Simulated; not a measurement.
# As5Gd4B2, r2SCAN: a self-consistent calculation at fixed positions

Program: an electronic-structure code (development build), plane waves with its own PAW datasets. The cell is a known structure type with other elements put in, then strained and with its atoms displaced. It was generated, and needn't be a real material.

## Input

Lengths are in Å, energies in eV and positions fractional. Keys for the starting density, mixing and convergence are left out.

```yaml
crystal:
  lattice:
    - [-0.06606, 3.86301, -0.053274]
    - [6.635148, -2.045962, 0.015324]
    - [-0.456261, 2.042901, -7.925479]
  atoms:
    - { symbol: As, position: [0.332925, 0.186607, 0.601092] }
    - { symbol: As, position: [0.706969, 0.803438, 0.397172] }
    - { symbol: Gd, position: [0.683692, 0.262993, 0.871096] }
    - { symbol: Gd, position: [0.312651, 0.739872, 0.112054] }
    - { symbol: As, position: [0.993545, 0.995797, 0.006448] }
    - { symbol: Gd, position: [0.059054, 0.803733, 0.656216] }
    - { symbol: Gd, position: [0.93908, 0.212701, 0.33563] }
    - { symbol: B, position: [0.401582, 0.429081, 0.606569] }
    - { symbol: B, position: [0.611881, 0.57256, 0.389726] }
    - { symbol: As, position: [0.624787, 0.443026, 0.211261] }
    - { symbol: As, position: [0.388249, 0.562238, 0.787875] }
kpoints:
  mp_grid: { grid: [5, 3, 3], shift: [0.0, 0.0, 0.5] }
magnetization:
  spin_polarized: false
scf:
  occupations: { method: fermi_dirac }
  lower_state_search: standard
hamiltonian:
  pseudopotentials: { kind: paw }
  xc: r2scan
basis:
  ecutwfc: 500
```

## Result

- Free energy: -61989.6560 eV per cell, -5635.4233 eV per atom (its zero depends on the PAW datasets)
- Energy extrapolated to zero smearing: -61989.4888 eV per cell
- Valence electrons: 153
- k-points at the start of the run: 23
- Spin: not polarised

Electrons near each atom are the smooth valence density's integral over a sphere (radii in Å: As 1.40, Gd 1.40, B 1.15). The spheres may overlap, only waves up to 11 Å⁻¹ are summed, and the values aren't ionic charges.

| Atom | Electrons |
|---|---|
| As 1 | 15.04 |
| As 2 | 15.11 |
| Gd 3 | 15.96 |
| Gd 4 | 16.01 |
| As 5 | 14.39 |
| Gd 6 | 16.07 |
| Gd 7 | 16.05 |
| B 8 | 4.24 |
| B 9 | 4.77 |
| As 10 | 15.08 |
| As 11 | 15.03 |

Long-wave Fourier components of the smooth valence density, as its integral over the cell times exp(-iG·r), in electrons:

| h k l | d, Å | Re | Im |
|---|---|---|---|
| 0 0 1 | 7.897 | 0.39 | 0.09 |
| 0 1 0 | 6.591 | 0.07 | 0.68 |
| 0 1 -1 | 5.192 | -5.71 | 0.05 |
| 0 1 1 | 4.938 | -0.16 | 1.83 |
| 0 0 2 | 3.949 | -11.0 | -1.41 |
| 1 -1 1 | 3.671 | 0.51 | 1.97 |
| 1 -1 0 | 3.605 | 17.3 | -3.36 |
| 1 0 1 | 3.586 | 18.5 | -4.42 |
| 1 0 0 | 3.568 | -3.87 | 2.38 |
| 0 1 -2 | 3.466 | 9.46 | 6.29 |
| 0 1 2 | 3.313 | 45.4 | 0.68 |
| 0 2 0 | 3.295 | -28.8 | 1.40 |
| 1 -1 2 | 3.108 | -24.3 | 0.10 |
| 0 2 -1 | 3.098 | 10.3 | 0.00 |

This state isn't known to be the ground state.
